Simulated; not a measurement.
# Ir3B2Ce, PBE: a self-consistent calculation at fixed positions

Program: an electronic-structure code (development build), plane waves with its own PAW datasets. The cell matches entry 1510964 of the Crystallography Open Database, at 0.995 times its volume per atom.

## Input

Lengths are in Å, energies in eV and positions fractional. Keys for the starting density, mixing and convergence are left out.

```yaml
crystal:
  lattice:
    - [2.755772, 4.773137, 0.0]
    - [-2.755772, 4.773137, 0.0]
    - [0.0, 0.0, 3.061304]
  atoms:
    - { symbol: Ir, position: [0.5, 0.5, 0.5] }
    - { symbol: Ir, position: [0.5, 0.0, 0.5] }
    - { symbol: Ir, position: [0.0, 0.5, 0.5] }
    - { symbol: B, position: [0.3333, 0.3334, 0.0] }
    - { symbol: B, position: [0.6666, 0.6667, 0.0] }
    - { symbol: Ce, position: [0.0, 0.0, 0.0] }
kpoints:
  mp_grid: { grid: [4, 4, 6], shift: [0.0, 0.0, 0.0] }
magnetization:
  spin_polarized: false
scf:
  occupations: { method: fermi_dirac }
  lower_state_search: "off"
hamiltonian:
  pseudopotentials: { kind: paw }
  xc: pbe
basis:
  ecutwfc: 420
```

## Result

- Free energy: -42697.3478 eV per cell, -7116.2246 eV per atom (its zero depends on the PAW datasets)
- Energy extrapolated to zero smearing: -42697.2607 eV per cell
- Valence electrons: 69
- k-points at the start of the run: 28
- Spin: not polarised

Electrons near each atom are the smooth valence density's integral over a sphere (radii in Å: Ir 1.40, B 1.15, Ce 1.40). The spheres may overlap, only waves up to 11 Å⁻¹ are summed, and the values aren't ionic charges.

| Atom | Electrons |
|---|---|
| Ir 1 | 16.35 |
| Ir 2 | 16.35 |
| Ir 3 | 16.35 |
| B 4 | 3.22 |
| B 5 | 3.22 |
| Ce 6 | 9.49 |

Long-wave Fourier components of the smooth valence density, as its integral over the cell times exp(-iG·r), in electrons:

| h k l | d, Å | Re | Im |
|---|---|---|---|
| 0 1 0 | 4.773 | -7.76 | 0.00 |
| 1 0 0 | 4.773 | -7.76 | 0.00 |
| 1 1 0 | 4.773 | -7.76 | 0.00 |
| 0 0 1 | 3.061 | -22.9 | 0.00 |
| 1 -1 0 | 2.756 | -3.03 | 0.00 |
| 1 2 0 | 2.756 | -3.03 | 0.00 |
| 2 1 0 | 2.756 | -3.03 | 0.00 |
| 0 1 1 | 2.577 | 10.6 | 0.00 |
| 0 1 -1 | 2.577 | 10.6 | 0.00 |
| 1 0 1 | 2.577 | 10.6 | 0.00 |
| 1 0 -1 | 2.577 | 10.6 | 0.00 |
| 1 1 1 | 2.577 | 10.6 | 0.00 |
| 1 1 -1 | 2.577 | 10.6 | 0.00 |
| 0 2 0 | 2.387 | 24.5 | 0.00 |

This state isn't known to be the ground state.
